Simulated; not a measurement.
# Cs2WCl6Na, a composed functional: a self-consistent calculation at fixed positions

Program: an electronic-structure code (development build), plane waves with its own PAW datasets. The cell is a known structure type with other elements put in, at an estimated volume. It was generated, and needn't be a real material.

## Input

Lengths are in Å, energies in eV and positions fractional. Keys for the starting density, mixing and convergence are left out.

```yaml
crystal:
  lattice:
    - [0.0, 5.269937, 5.269937]
    - [5.269937, 0.0, 5.269937]
    - [5.269937, 5.269937, 0.0]
  atoms:
    - { symbol: Cs, position: [0.75, 0.75, 0.75] }
    - { symbol: Cs, position: [0.25, 0.25, 0.25] }
    - { symbol: W, position: [0.5, 0.5, 0.5] }
    - { symbol: Cl, position: [0.26496, 0.73504, 0.73504] }
    - { symbol: Cl, position: [0.73504, 0.26496, 0.73504] }
    - { symbol: Cl, position: [0.73504, 0.26496, 0.26496] }
    - { symbol: Cl, position: [0.26496, 0.73504, 0.26496] }
    - { symbol: Cl, position: [0.73504, 0.73504, 0.26496] }
    - { symbol: Cl, position: [0.26496, 0.26496, 0.73504] }
    - { symbol: Na, position: [0.0, 0.0, 0.0] }
kpoints:
  mp_grid: { grid: [2, 2, 2], shift: [0, 0, 0] }
magnetization:
  spin_polarized: false
scf:
  occupations: { method: cold, width: 0.1489 }
hamiltonian:
  pseudopotentials: { kind: paw }
  xc:
    exchange: pbe
    correlation: pbe
    exx: { coeff: 0.413, omega: 0.139 }
basis:
  ecutwfc: 420
```

## Result

The hybrid ran on the mesh above. Its free energy and density were then corrected to a 3×3×3 mesh, by adding the change that a PBE run showed between the two meshes.

- Free energy: -29727.6599 eV per cell, -2972.7660 eV per atom (its zero depends on the PAW datasets)
- Valence electrons: 83
- k-points at the start of the run: 3
- Spin: not polarised

Electrons near each atom are the smooth valence density's integral over a sphere (radii in Å: Cs 1.40, W 1.40, Cl 1.28, Na 1.40). The spheres may overlap, only waves up to 11 Å⁻¹ are summed, and the values aren't ionic charges.

| Atom | Electrons |
|---|---|
| Cs 1 | 6.69 |
| Cs 2 | 6.69 |
| W 3 | 12.12 |
| Cl 4 | 6.27 |
| Cl 5 | 6.27 |
| Cl 6 | 6.27 |
| Cl 7 | 6.27 |
| Cl 8 | 6.27 |
| Cl 9 | 6.27 |
| Na 10 | 8.22 |

Long-wave Fourier components of the smooth valence density, as its integral over the cell times exp(-iG·r), in electrons:

| h k l | d, Å | Re | Im |
|---|---|---|---|
| 0 0 1 | 6.085 | -6.92 | 0.00 |
| 0 1 0 | 6.085 | -6.92 | 0.00 |
| 1 0 0 | 6.085 | -6.92 | 0.00 |
| 1 1 1 | 6.085 | -6.92 | 0.00 |
| 0 1 1 | 5.270 | 18.2 | 0.00 |
| 1 0 1 | 5.270 | 18.2 | 0.00 |
| 1 1 0 | 5.270 | 18.2 | 0.00 |
| 0 1 -1 | 3.726 | 15.7 | 0.00 |
| 1 0 -1 | 3.726 | 15.7 | 0.00 |
| 1 1 2 | 3.726 | 15.7 | 0.00 |
| 1 2 1 | 3.726 | 15.7 | 0.00 |
| 1 -1 0 | 3.726 | 15.7 | 0.00 |
| 2 1 1 | 3.726 | 15.7 | 0.00 |
| 0 1 2 | 3.178 | -0.18 | 0.00 |

This state isn't known to be the ground state.
